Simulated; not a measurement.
# AuCd, a composed functional: a self-consistent calculation at fixed positions

Program: an electronic-structure code (development build), plane waves with its own PAW datasets. The cell is a known structure type with other elements put in, at an estimated volume. It was generated, and needn't be a real material.

## Input

Lengths are in Å, energies in eV and positions fractional. Keys for the starting density, mixing and convergence are left out.

```yaml
crystal:
  lattice:
    - [3.38051, 0.0, 0.0]
    - [0.0, 3.38051, 0.0]
    - [0.0, 0.0, 3.38051]
  atoms:
    - { symbol: Au, position: [0.0, 0.0, 0.0] }
    - { symbol: Cd, position: [0.5, 0.5, 0.5] }
kpoints:
  mp_grid: { grid: [3, 3, 3], shift: [0, 0, 0] }
magnetization:
  spin_polarized: false
scf:
  occupations: { method: fermi_dirac }
hamiltonian:
  pseudopotentials: { kind: paw }
  xc: { exchange: pbe, correlation: pbe, exx: { coeff: 0.092 } }
basis:
  ecutwfc: 420
```

## Result

The hybrid ran on the mesh above. Its free energy and density were then corrected to a 5×5×5 mesh, by adding the change that a PBE run showed between the two meshes.

- Free energy: -21405.2263 eV per cell, -10702.6131 eV per atom (its zero depends on the PAW datasets)
- Valence electrons: 39
- k-points at the start of the run: 4
- Spin: not polarised

Electrons near each atom are the smooth valence density's integral over a sphere (radii in Å: Au 1.40, Cd 1.40). The spheres may overlap, only waves up to 11 Å⁻¹ are summed, and the values aren't ionic charges.

| Atom | Electrons |
|---|---|
| Au 1 | 17.80 |
| Cd 2 | 18.74 |

Long-wave Fourier components of the smooth valence density, as its integral over the cell times exp(-iG·r), in electrons:

| h k l | d, Å | Re | Im |
|---|---|---|---|
| 0 0 1 | 3.381 | -1.57 | 0.00 |
| 0 1 0 | 3.381 | -1.57 | 0.00 |
| 1 0 0 | 3.381 | -1.57 | 0.00 |
| 0 1 1 | 2.390 | 20.4 | 0.00 |
| 0 1 -1 | 2.390 | 20.4 | 0.00 |
| 1 0 1 | 2.390 | 20.4 | 0.00 |
| 1 0 -1 | 2.390 | 20.4 | 0.00 |
| 1 1 0 | 2.390 | 20.4 | 0.00 |
| 1 -1 0 | 2.390 | 20.4 | 0.00 |
| 1 1 1 | 1.952 | -2.22 | 0.00 |
| 1 1 -1 | 1.952 | -2.22 | 0.00 |
| 1 -1 1 | 1.952 | -2.22 | 0.00 |
| 1 -1 -1 | 1.952 | -2.22 | 0.00 |
| 0 0 2 | 1.690 | 12.4 | 0.00 |

This state isn't known to be the ground state.
